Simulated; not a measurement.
# F6CrRb2, PBE +U: a self-consistent calculation at fixed positions

Program: an electronic-structure code (development build), plane waves with its own PAW datasets. The cell is a known structure type with other elements put in, at an estimated volume. It was generated, and needn't be a real material.

## Input

Lengths are in Å, energies in eV and positions fractional. Keys for the starting density, mixing and convergence are left out.

```yaml
crystal:
  lattice:
    - [0.0, 4.40278256, 4.40278256]
    - [4.40278256, 0.0, 4.40278256]
    - [4.40278256, 4.40278256, 0.0]
  atoms:
    - { symbol: F, position: [0.808, 0.192, 0.192] }
    - { symbol: F, position: [0.192, 0.808, 0.192] }
    - { symbol: F, position: [0.192, 0.808, 0.808] }
    - { symbol: F, position: [0.808, 0.192, 0.808] }
    - { symbol: F, position: [0.192, 0.192, 0.808] }
    - { symbol: F, position: [0.808, 0.808, 0.192] }
    - { symbol: Cr, position: [0.0, 0.0, 0.0] }
    - { symbol: Rb, position: [0.25, 0.25, 0.25] }
    - { symbol: Rb, position: [0.75, 0.75, 0.75] }
kpoints:
  mp_grid: { grid: [4, 4, 4], shift: [0.0, 0.0, 0.0] }
magnetization:
  spin_polarized: true
scf:
  occupations: { method: fermi_dirac }
hamiltonian:
  pseudopotentials: { kind: paw }
  xc: pbe
  hubbard:
    projectors: all-electron-ortho-atomic
    sites:
      - { species: Cr, l: d, u_eff: 4.86 }
      - { species: F, l: p, u_eff: 0.0 }
    v: [{ species: [Cr, F], l: [d, p], v: 0.71, r_cut: 2.029 }]
basis:
  ecutwfc: 420
```

## Result

- Free energy: -14765.6012 eV per cell, -1640.6224 eV per atom (its zero depends on the PAW datasets)
- Energy extrapolated to zero smearing: -14765.6012 eV per cell
- Valence electrons: 74
- k-points at the start of the run: 36 (the crystal's symmetry wasn't imposed)
- Spin: collinear
- Total spin moment of the cell: about 2.0 μB

Electrons near each atom are the smooth valence density's integral over a sphere (radii in Å: F 0.96, Cr 1.40, Rb 1.40). The spheres may overlap, only waves up to 11 Å⁻¹ are summed, and the values aren't ionic charges. The spin moments are the program's own, from other spheres that don't overlap.

| Atom | Electrons | Spin moment, μB |
|---|---|---|
| F 1 | 6.82 | 0.02 |
| F 2 | 6.82 | 0.02 |
| F 3 | 6.82 | 0.02 |
| F 4 | 6.82 | 0.02 |
| F 5 | 6.82 | 0.02 |
| F 6 | 6.82 | 0.02 |
| Cr 7 | 18.06 | 1.45 |
| Rb 8 | 7.43 | 0.00 |
| Rb 9 | 7.43 | 0.00 |

Long-wave Fourier components of the smooth valence density, as its integral over the cell times exp(-iG·r), in electrons:

| h k l | d, Å | Re | Im |
|---|---|---|---|
| 0 0 1 | 5.084 | 25.5 | 0.00 |
| 0 1 0 | 5.084 | 25.5 | 0.00 |
| 1 0 0 | 5.084 | 25.5 | 0.00 |
| 1 1 1 | 5.084 | 25.5 | 0.00 |
| 0 1 1 | 4.403 | 15.0 | 0.00 |
| 1 0 1 | 4.403 | 15.0 | 0.00 |
| 1 1 0 | 4.403 | 15.0 | 0.00 |
| 0 1 -1 | 3.113 | 12.6 | 0.00 |
| 1 0 -1 | 3.113 | 12.5 | 0.00 |
| 1 1 2 | 3.113 | 12.5 | 0.00 |
| 1 2 1 | 3.113 | 12.6 | 0.00 |
| 1 -1 0 | 3.113 | 12.6 | 0.00 |
| 2 1 1 | 3.113 | 12.5 | 0.00 |
| 0 1 2 | 2.655 | 6.56 | 0.00 |

This state isn't known to be the ground state.
